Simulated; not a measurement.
# CdNa3P2, PBE: a self-consistent calculation at fixed positions

Program: an electronic-structure code (development build), plane waves with its own PAW datasets. The cell is a crystal's, with a point defect. It was generated, and needn't be a real material.

## Input

Lengths are in Å, energies in eV and positions fractional. Keys for the starting density, mixing and convergence are left out.

```yaml
crystal:
  lattice:
    - [2.727137, 4.815863, 0.151849]
    - [-2.978166, 4.960794, 0.017816]
    - [-2.682278, 1.856999, 8.882311]
  atoms:
    - { symbol: Cd, position: [0.971636, 0.014714, 0.017631] }
    - { symbol: Na, position: [0.386559, 0.239235, 0.210027] }
    - { symbol: P, position: [0.105984, 0.819846, 0.263255] }
    - { symbol: P, position: [0.911137, 0.171283, 0.718581] }
    - { symbol: Na, position: [0.22733, 0.575752, 0.662706] }
    - { symbol: Na, position: [0.764981, 0.449563, 0.354796] }
kpoints:
  mp_grid: { grid: [4, 4, 2], shift: [0.0, 0.0, 0.5] }
magnetization:
  spin_polarized: false
scf:
  occupations: { method: fermi_dirac }
  lower_state_search: "off"
hamiltonian:
  pseudopotentials: { kind: paw }
  xc: pbe
basis:
  ecutwfc: 420
```

## Result

- Free energy: -14224.5401 eV per cell, -2370.7567 eV per atom (its zero depends on the PAW datasets)
- Energy extrapolated to zero smearing: -14224.4674 eV per cell
- Valence electrons: 57
- k-points at the start of the run: 16
- Spin: not polarised

Electrons near each atom are the smooth valence density's integral over a sphere (radii in Å: Cd 1.40, Na 1.40, P 1.39). The spheres may overlap, only waves up to 11 Å⁻¹ are summed, and the values aren't ionic charges.

| Atom | Electrons |
|---|---|
| Cd 1 | 18.86 |
| Na 2 | 8.15 |
| P 3 | 4.43 |
| P 4 | 4.06 |
| Na 5 | 8.12 |
| Na 6 | 8.14 |

Long-wave Fourier components of the smooth valence density, as its integral over the cell times exp(-iG·r), in electrons:

| h k l | d, Å | Re | Im |
|---|---|---|---|
| 0 0 1 | 8.909 | 10.0 | -9.82 |
| 0 1 1 | 4.926 | 18.3 | -5.74 |
| 1 0 0 | 4.784 | 18.3 | -2.26 |
| 1 1 0 | 4.771 | 21.7 | 6.45 |
| 0 1 0 | 4.750 | 6.34 | -7.79 |
| 1 1 1 | 4.640 | 8.60 | 7.63 |
| 0 0 2 | 4.455 | -2.42 | -7.36 |
| 1 0 -1 | 4.443 | 8.77 | -3.33 |
| 1 0 1 | 4.018 | 16.6 | 4.76 |
| 0 1 2 | 3.975 | 16.9 | -1.23 |
| 1 1 -1 | 3.875 | 14.8 | -0.30 |
| 0 1 -1 | 3.710 | 29.2 | -1.11 |
| 1 1 2 | 3.672 | 28.0 | -6.45 |
| 1 0 -2 | 3.475 | 28.3 | 9.62 |

This state isn't known to be the ground state.
